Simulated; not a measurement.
# Y3S6Ni, PBE: a self-consistent calculation at fixed positions

Program: an electronic-structure code (development build), plane waves with its own PAW datasets. The cell is a known structure type with other elements put in, then strained and with its atoms displaced. It was generated, and needn't be a real material.

## Input

Lengths are in Å, energies in eV and positions fractional. Keys for the starting density, mixing and convergence are left out.

```yaml
crystal:
  lattice:
    - [6.043656, -0.00087, -0.003972]
    - [-3.022582, 5.230121, 0.00208]
    - [-3.025903, 1.743768, 5.817521]
  atoms:
    - { symbol: "Y", position: [0.340475, 0.688471, 0.98678] }
    - { symbol: "Y", position: [0.637492, 0.314068, 0.976581] }
    - { symbol: S, position: [0.631406, 0.76927, 0.756828] }
    - { symbol: S, position: [0.270864, 0.105749, 0.688962] }
    - { symbol: S, position: [0.891937, 0.365801, 0.72258] }
    - { symbol: S, position: [0.382718, 0.204431, 0.243402] }
    - { symbol: S, position: [0.749397, 0.955684, 0.25463] }
    - { symbol: S, position: [0.082931, 0.573502, 0.262743] }
    - { symbol: "Y", position: [0.992885, 0.988145, 0.98916] }
    - { symbol: Ni, position: [0.469498, 0.485163, 0.513984] }
kpoints:
  mp_grid: { grid: [4, 4, 3], shift: [0.5, 0.5, 0.5] }
magnetization:
  spin_polarized: false
scf:
  occupations: { method: methfessel_paxton, width: 0.0301 }
  lower_state_search: "off"
hamiltonian:
  pseudopotentials: { kind: paw }
  xc: pbe
basis:
  ecutwfc: 420
```

## Result

- Free energy: -22806.0257 eV per cell, -2280.6026 eV per atom (its zero depends on the PAW datasets)
- Energy extrapolated to zero smearing: -22806.0257 eV per cell
- Valence electrons: 87
- k-points at the start of the run: 24
- Spin: not polarised

Electrons near each atom are the smooth valence density's integral over a sphere (radii in Å: Y 1.40, S 1.32, Ni 1.38). The spheres may overlap, only waves up to 11 Å⁻¹ are summed, and the values aren't ionic charges.

| Atom | Electrons |
|---|---|
| Y 1 | 9.18 |
| Y 2 | 9.53 |
| S 3 | 5.68 |
| S 4 | 5.69 |
| S 5 | 5.44 |
| S 6 | 5.47 |
| S 7 | 5.50 |
| S 8 | 5.44 |
| Y 9 | 9.65 |
| Ni 10 | 17.76 |

Long-wave Fourier components of the smooth valence density, as its integral over the cell times exp(-iG·r), in electrons:

| h k l | d, Å | Re | Im |
|---|---|---|---|
| 0 0 1 | 5.816 | 6.77 | 3.59 |
| 1 -1 -1 | 5.014 | -15.9 | -4.25 |
| 1 0 0 | 5.010 | -16.8 | -2.35 |
| 0 1 0 | 5.009 | -11.3 | -3.69 |
| 1 0 -1 | 4.489 | 15.6 | 6.43 |
| 1 -1 0 | 4.486 | 14.8 | 1.44 |
| 0 1 1 | 4.486 | 17.6 | 1.14 |
| 1 -1 -2 | 3.353 | 15.8 | 3.02 |
| 0 1 -1 | 3.349 | 14.4 | 4.61 |
| 1 0 1 | 3.348 | 10.0 | 1.22 |
| 2 -1 -1 | 3.022 | 24.5 | 5.62 |
| 1 -2 -1 | 3.020 | 19.7 | 1.11 |
| 1 1 0 | 3.020 | 19.9 | 5.25 |
| 0 0 2 | 2.908 | 13.9 | -1.41 |

This state isn't known to be the ground state.
